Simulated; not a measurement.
# I2O4Sr2Bi2, r2SCAN: a self-consistent calculation at fixed positions

Program: an electronic-structure code (development build), plane waves with its own PAW datasets. The cell is a slab in vacuum. It was generated, and needn't be a real material.

## Input

Lengths are in Å, energies in eV and positions fractional. Keys for the starting density, mixing and convergence are left out.

```yaml
crystal:
  lattice:
    - [5.977075, 0.0, 0.0]
    - [2.994258, 6.847517, 0.0]
    - [0.0, 0.0, 18.90019344]
  atoms:
    - { symbol: I, position: [0.754734, 0.496766, 0.5400517] }
    - { symbol: I, position: [0.291369, 0.468584, 0.38988756] }
    - { symbol: O, position: [0.256379, 0.992115, 0.61483109] }
    - { symbol: O, position: [0.736978, 0.981974, 0.45138918] }
    - { symbol: O, position: [0.693236, 0.987961, 0.61822632] }
    - { symbol: O, position: [0.203511, 0.005944, 0.45626982] }
    - { symbol: Sr, position: [0.405589, 0.190088, 0.52427107] }
    - { symbol: Sr, position: [0.581669, 0.818846, 0.39009408] }
    - { symbol: Bi, position: [0.044816, 0.849564, 0.54421616] }
    - { symbol: Bi, position: [0.911924, 0.136867, 0.38177368] }
kpoints:
  mp_grid: { grid: [4, 3, 1], shift: [0.5, 0.5, 0.0] }
magnetization:
  spin_polarized: false
scf:
  occupations: { method: fermi_dirac }
hamiltonian:
  pseudopotentials: { kind: paw }
  xc: r2scan
basis:
  ecutwfc: 500
```

## Result

- Free energy: -49263.0741 eV per cell, -4926.3074 eV per atom (its zero depends on the PAW datasets)
- Energy extrapolated to zero smearing: -49262.9710 eV per cell
- Valence electrons: 108
- k-points at the start of the run: 6
- Spin: not polarised

Electrons near each atom are the smooth valence density's integral over a sphere (radii in Å: I 1.40, O 0.95, Sr 1.40, Bi 1.40). The spheres may overlap, only waves up to 11 Å⁻¹ are summed, and the values aren't ionic charges.

| Atom | Electrons |
|---|---|
| I 1 | 15.07 |
| I 2 | 15.12 |
| O 3 | 5.35 |
| O 4 | 5.70 |
| O 5 | 5.36 |
| O 6 | 5.65 |
| Sr 7 | 8.06 |
| Sr 8 | 8.13 |
| Bi 9 | 12.52 |
| Bi 10 | 12.73 |

Long-wave Fourier components of the smooth valence density, as its integral over the cell times exp(-iG·r), in electrons:

| h k l | d, Å | Re | Im |
|---|---|---|---|
| 0 0 1 | 18.900 | -91.4 | -12.2 |
| 0 0 2 | 9.450 | 51.2 | 15.2 |
| 0 1 0 | 6.848 | 15.3 | -1.79 |
| 0 1 1 | 6.438 | -18.1 | 5.73 |
| 0 1 -1 | 6.438 | -6.56 | -4.40 |
| 0 0 3 | 6.300 | -8.35 | -6.78 |
| 0 1 2 | 5.545 | 13.6 | -4.06 |
| 0 1 -2 | 5.545 | -3.37 | 7.55 |
| 1 1 0 | 5.480 | 7.36 | 3.10 |
| 1 0 0 | 5.476 | 4.59 | 2.78 |
| 1 1 1 | 5.263 | -0.16 | -6.31 |
| 1 1 -1 | 5.263 | -11.2 | 2.82 |
| 1 0 1 | 5.260 | -8.39 | -3.22 |
| 1 0 -1 | 5.260 | -0.16 | -3.13 |

This state isn't known to be the ground state.
